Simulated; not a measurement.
# Br6TeK2, a composed functional: a self-consistent calculation at fixed positions

Program: an electronic-structure code (development build), plane waves with its own PAW datasets. The cell matches entry 1534441 of the Crystallography Open Database, at 1.022 times its volume per atom.

## Input

Lengths are in Å, energies in eV and positions fractional. Keys for the starting density, mixing and convergence are left out.

```yaml
crystal:
  lattice:
    - [0.0, 5.429698, 5.429698]
    - [5.429698, 0.0, 5.429698]
    - [5.429698, 5.429698, 0.0]
  atoms:
    - { symbol: Br, position: [0.7518, 0.2482, 0.2482] }
    - { symbol: Br, position: [0.2482, 0.7518, 0.2482] }
    - { symbol: Br, position: [0.2482, 0.7518, 0.7518] }
    - { symbol: Br, position: [0.7518, 0.2482, 0.7518] }
    - { symbol: Br, position: [0.2482, 0.2482, 0.7518] }
    - { symbol: Br, position: [0.7518, 0.7518, 0.2482] }
    - { symbol: Te, position: [0.0, 0.0, 0.0] }
    - { symbol: K, position: [0.25, 0.25, 0.25] }
    - { symbol: K, position: [0.75, 0.75, 0.75] }
kpoints:
  mp_grid: { grid: [3, 3, 3], shift: [0.0, 0.0, 0.0] }
magnetization:
  spin_polarized: false
scf:
  occupations: { method: fermi_dirac }
  lower_state_search: "off"
hamiltonian:
  pseudopotentials: { kind: paw }
  xc: { exchange: r2scan, correlation: pbe }
basis:
  ecutwfc: 500
```

## Result

- Free energy: -26844.4596 eV per cell, -2982.7177 eV per atom (its zero depends on the PAW datasets)
- Energy extrapolated to zero smearing: -26844.4596 eV per cell
- Valence electrons: 76
- k-points at the start of the run: 4
- Spin: not polarised

Electrons near each atom are the smooth valence density's integral over a sphere (radii in Å: Br 1.40, Te 1.40, K 1.40). The spheres may overlap, only waves up to 11 Å⁻¹ are summed, and the values aren't ionic charges.

| Atom | Electrons |
|---|---|
| Br 1 | 6.09 |
| Br 2 | 6.09 |
| Br 3 | 6.09 |
| Br 4 | 6.09 |
| Br 5 | 6.09 |
| Br 6 | 6.09 |
| Te 7 | 13.78 |
| K 8 | 7.77 |
| K 9 | 7.77 |

Long-wave Fourier components of the smooth valence density, as its integral over the cell times exp(-iG·r), in electrons:

| h k l | d, Å | Re | Im |
|---|---|---|---|
| 0 0 1 | 6.270 | 14.0 | 0.00 |
| 0 1 0 | 6.270 | 14.0 | 0.00 |
| 1 0 0 | 6.270 | 14.0 | 0.00 |
| 1 1 1 | 6.270 | 14.0 | 0.00 |
| 0 1 1 | 5.430 | 9.51 | 0.00 |
| 1 0 1 | 5.430 | 9.51 | 0.00 |
| 1 1 0 | 5.430 | 9.51 | 0.00 |
| 0 1 -1 | 3.839 | 14.6 | 0.00 |
| 1 0 -1 | 3.839 | 14.6 | 0.00 |
| 1 1 2 | 3.839 | 14.6 | 0.00 |
| 1 2 1 | 3.839 | 14.6 | 0.00 |
| 1 -1 0 | 3.839 | 14.6 | 0.00 |
| 2 1 1 | 3.839 | 14.6 | 0.00 |
| 0 1 2 | 3.274 | 9.77 | 0.00 |

This state isn't known to be the ground state.
